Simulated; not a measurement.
# Sc2Al2O2C2, PBE: a self-consistent calculation at fixed positions

Program: an electronic-structure code (development build), plane waves with its own PAW datasets. The cell is strained, with displaced atoms. It was generated, and needn't be a real material.

## Input

Lengths are in Å, energies in eV and positions fractional. Keys for the starting density, mixing and convergence are left out.

```yaml
crystal:
  lattice:
    - [1.66289, 2.920134, 0.028489]
    - [-1.579465, 2.871969, 0.024936]
    - [-0.016868, -1.835715, 10.198182]
  atoms:
    - { symbol: Sc, position: [0.970001, 0.977532, 0.002904] }
    - { symbol: Sc, position: [0.477362, 0.603738, 0.503235] }
    - { symbol: Al, position: [0.721713, 0.754137, 0.216403] }
    - { symbol: Al, position: [0.235822, 0.277897, 0.787911] }
    - { symbol: O, position: [0.244037, 0.178863, 0.592368] }
    - { symbol: O, position: [0.822218, 0.754355, 0.405121] }
    - { symbol: C, position: [0.599924, 0.564354, 0.842298] }
    - { symbol: C, position: [0.35842, 0.458683, 0.142084] }
kpoints:
  mp_grid: { grid: [6, 6, 2], shift: [0.0, 0.0, 0.5] }
magnetization:
  spin_polarized: false
scf:
  occupations: { method: fermi_dirac }
  lower_state_search: "off"
hamiltonian:
  pseudopotentials: { kind: paw }
  xc: pbe
basis:
  ecutwfc: 420
```

## Result

- Free energy: -6990.3641 eV per cell, -873.7955 eV per atom (its zero depends on the PAW datasets)
- Energy extrapolated to zero smearing: -6990.3597 eV per cell
- Valence electrons: 48
- k-points at the start of the run: 36
- Spin: not polarised

Electrons near each atom are the smooth valence density's integral over a sphere (radii in Å: Sc 1.40, Al 1.40, O 0.95, C 1.06). The spheres may overlap, only waves up to 11 Å⁻¹ are summed, and the values aren't ionic charges.

| Atom | Electrons |
|---|---|
| Sc 1 | 9.86 |
| Sc 2 | 10.52 |
| Al 3 | 2.85 |
| Al 4 | 2.98 |
| O 5 | 5.83 |
| O 6 | 5.79 |
| C 7 | 3.94 |
| C 8 | 3.95 |

Long-wave Fourier components of the smooth valence density, as its integral over the cell times exp(-iG·r), in electrons:

| h k l | d, Å | Re | Im |
|---|---|---|---|
| 0 0 1 | 10.215 | -3.99 | 0.17 |
| 0 0 2 | 5.107 | 16.6 | -0.70 |
| 0 0 3 | 3.405 | -4.58 | -0.71 |
| 1 1 -1 | 2.877 | 2.37 | 4.91 |
| 1 0 0 | 2.854 | -1.48 | -0.62 |
| 1 1 0 | 2.854 | 4.76 | -0.89 |
| 1 0 -1 | 2.810 | 5.41 | 3.56 |
| 0 1 0 | 2.784 | -1.31 | 5.18 |
| 0 1 -1 | 2.745 | 2.37 | -3.58 |
| 1 0 1 | 2.692 | 10.4 | 0.38 |
| 1 1 -2 | 2.692 | 7.37 | -0.32 |
| 1 1 1 | 2.636 | 12.8 | 5.14 |
| 0 1 1 | 2.631 | 9.70 | -2.13 |
| 1 0 -2 | 2.584 | 11.3 | -1.51 |

This state isn't known to be the ground state.
